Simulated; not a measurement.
# OsF6Tl, r2SCAN: a self-consistent calculation at fixed positions

Program: an electronic-structure code (development build), plane waves with its own PAW datasets. The cell is a known structure type with other elements put in, at an estimated volume. It was generated, and needn't be a real material.

## Input

Lengths are in Å, energies in eV and positions fractional. Keys for the starting density, mixing and convergence are left out.

```yaml
crystal:
  lattice:
    - [4.8286233, 0.0, 0.0]
    - [-0.60351493, 4.79075669, 0.0]
    - [-0.60351493, -0.68430826, 4.74163848]
  atoms:
    - { symbol: Os, position: [0.0, 0.0, 0.0] }
    - { symbol: F, position: [0.717, 0.789, 0.103] }
    - { symbol: F, position: [0.103, 0.717, 0.789] }
    - { symbol: F, position: [0.789, 0.103, 0.717] }
    - { symbol: F, position: [0.283, 0.211, 0.897] }
    - { symbol: F, position: [0.897, 0.283, 0.211] }
    - { symbol: F, position: [0.211, 0.897, 0.283] }
    - { symbol: Tl, position: [0.5, 0.5, 0.5] }
kpoints:
  mp_grid: { grid: [4, 4, 4], shift: [0.0, 0.0, 0.0] }
magnetization:
  spin_polarized: false
scf:
  occupations: { method: fermi_dirac }
  lower_state_search: "off"
hamiltonian:
  pseudopotentials: { kind: paw }
  xc: r2scan
basis:
  ecutwfc: 500
```

## Result

- Free energy: -27710.6242 eV per cell, -3463.8280 eV per atom (its zero depends on the PAW datasets)
- Energy extrapolated to zero smearing: -27710.4502 eV per cell
- Valence electrons: 71
- k-points at the start of the run: 14
- Spin: not polarised

Electrons near each atom are the smooth valence density's integral over a sphere (radii in Å: Os 1.40, F 0.96, Tl 1.40). The spheres may overlap, only waves up to 11 Å⁻¹ are summed, and the values aren't ionic charges.

| Atom | Electrons |
|---|---|
| Os 1 | 17.72 |
| F 2 | 6.87 |
| F 3 | 6.87 |
| F 4 | 6.87 |
| F 5 | 6.87 |
| F 6 | 6.87 |
| F 7 | 6.87 |
| Tl 8 | 11.13 |

Long-wave Fourier components of the smooth valence density, as its integral over the cell times exp(-iG·r), in electrons:

| h k l | d, Å | Re | Im |
|---|---|---|---|
| 0 1 0 | 4.742 | 13.0 | 0.00 |
| 1 0 0 | 4.742 | 13.0 | 0.00 |
| 0 0 1 | 4.742 | 13.0 | 0.00 |
| 0 1 -1 | 3.621 | 15.6 | 0.00 |
| 1 0 -1 | 3.621 | 15.6 | 0.00 |
| 1 -1 0 | 3.621 | 15.6 | 0.00 |
| 0 1 1 | 3.136 | 18.7 | 0.00 |
| 1 0 1 | 3.136 | 18.7 | 0.00 |
| 1 1 0 | 3.136 | 18.7 | 0.00 |
| 1 1 -1 | 2.878 | 8.42 | 0.00 |
| 1 -1 1 | 2.878 | 8.42 | 0.00 |
| 1 -1 -1 | 2.878 | 8.42 | 0.00 |
| 1 1 1 | 2.414 | -20.6 | 0.00 |
| 0 2 0 | 2.371 | -2.33 | 0.00 |

This state isn't known to be the ground state.
